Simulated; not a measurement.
# O10Bi2Na2Si2, a composed functional: a self-consistent calculation at fixed positions

Program: an electronic-structure code (development build), plane waves with its own PAW datasets. The cell is a known structure type with other elements put in, at an estimated volume. It was generated, and needn't be a real material.

## Input

Lengths are in Å, energies in eV and positions fractional. Keys for the starting density, mixing and convergence are left out.

```yaml
crystal:
  lattice:
    - [3.348266, 4.430267, 0.0]
    - [3.348266, -4.430267, 0.0]
    - [3.000589, 0.0, -6.538776]
  atoms:
    - { symbol: O, position: [0.0771, 0.9229, 0.25] }
    - { symbol: O, position: [0.9229, 0.0771, 0.75] }
    - { symbol: O, position: [0.6288, 0.7574, 0.578] }
    - { symbol: O, position: [0.2426, 0.3712, 0.922] }
    - { symbol: O, position: [0.3712, 0.2426, 0.422] }
    - { symbol: O, position: [0.7574, 0.6288, 0.078] }
    - { symbol: Bi, position: [0.0, 0.0, 0.0] }
    - { symbol: Bi, position: [0.0, 0.0, 0.5] }
    - { symbol: Na, position: [0.3322, 0.6678, 0.25] }
    - { symbol: Na, position: [0.6678, 0.3322, 0.75] }
    - { symbol: Si, position: [0.3137, 0.6863, 0.75] }
    - { symbol: Si, position: [0.6863, 0.3137, 0.25] }
    - { symbol: O, position: [0.3108, 0.9072, 0.8845] }
    - { symbol: O, position: [0.0928, 0.6892, 0.6155] }
    - { symbol: O, position: [0.6892, 0.0928, 0.1155] }
    - { symbol: O, position: [0.9072, 0.3108, 0.3845] }
kpoints:
  mp_grid: { grid: [4, 4, 3], shift: [0.5, 0.5, 0.5] }
magnetization:
  spin_polarized: false
scf:
  occupations: { method: gaussian, width: 0.0463 }
  lower_state_search: "off"
hamiltonian:
  pseudopotentials: { kind: paw }
  xc: { exchange: r2scan, correlation: pbesol }
total_charge: -1
basis:
  ecutwfc: 500
```

## Result

- Free energy: -34807.1644 eV per cell, -2175.4478 eV per atom (its zero depends on the PAW datasets)
- Energy extrapolated to zero smearing: -34807.1629 eV per cell
- Valence electrons: 117
- k-points at the start of the run: 16
- Spin: not polarised

Electrons near each atom are the smooth valence density's integral over a sphere (radii in Å: O 0.95, Bi 1.40, Na 1.40, Si 1.40). The spheres may overlap, only waves up to 11 Å⁻¹ are summed, and the values aren't ionic charges.

| Atom | Electrons |
|---|---|
| O 1 | 5.97 |
| O 2 | 5.97 |
| O 3 | 5.90 |
| O 4 | 5.90 |
| O 5 | 5.90 |
| O 6 | 5.90 |
| Bi 7 | 13.98 |
| Bi 8 | 13.98 |
| Na 9 | 8.40 |
| Na 10 | 8.40 |
| Si 11 | 5.48 |
| Si 12 | 5.48 |
| O 13 | 5.90 |
| O 14 | 5.90 |
| O 15 | 5.90 |
| O 16 | 5.90 |

Long-wave Fourier components of the smooth valence density, as its integral over the cell times exp(-iG·r), in electrons:

| h k l | d, Å | Re | Im |
|---|---|---|---|
| 0 1 0 | 5.017 | 20.9 | 0.00 |
| 1 0 0 | 5.017 | 20.9 | 0.00 |
| 0 1 1 | 4.870 | 5.28 | 0.00 |
| 1 0 1 | 4.870 | -5.28 | 0.00 |
| 1 -1 0 | 4.430 | 14.0 | 0.00 |
| 1 -1 1 | 3.668 | 2.66 | 0.00 |
| 1 -1 -1 | 3.668 | -2.66 | 0.00 |
| 0 1 -1 | 3.449 | -1.15 | 0.00 |
| 1 0 -1 | 3.449 | 1.15 | 0.00 |
| 0 1 2 | 3.308 | 30.6 | 0.00 |
| 1 0 2 | 3.308 | 30.6 | 0.00 |
| 0 0 2 | 3.269 | 4.16 | 0.00 |
| 1 1 0 | 3.043 | 30.0 | 0.00 |
| 1 1 2 | 2.915 | -8.13 | 0.00 |

This state isn't known to be the ground state.
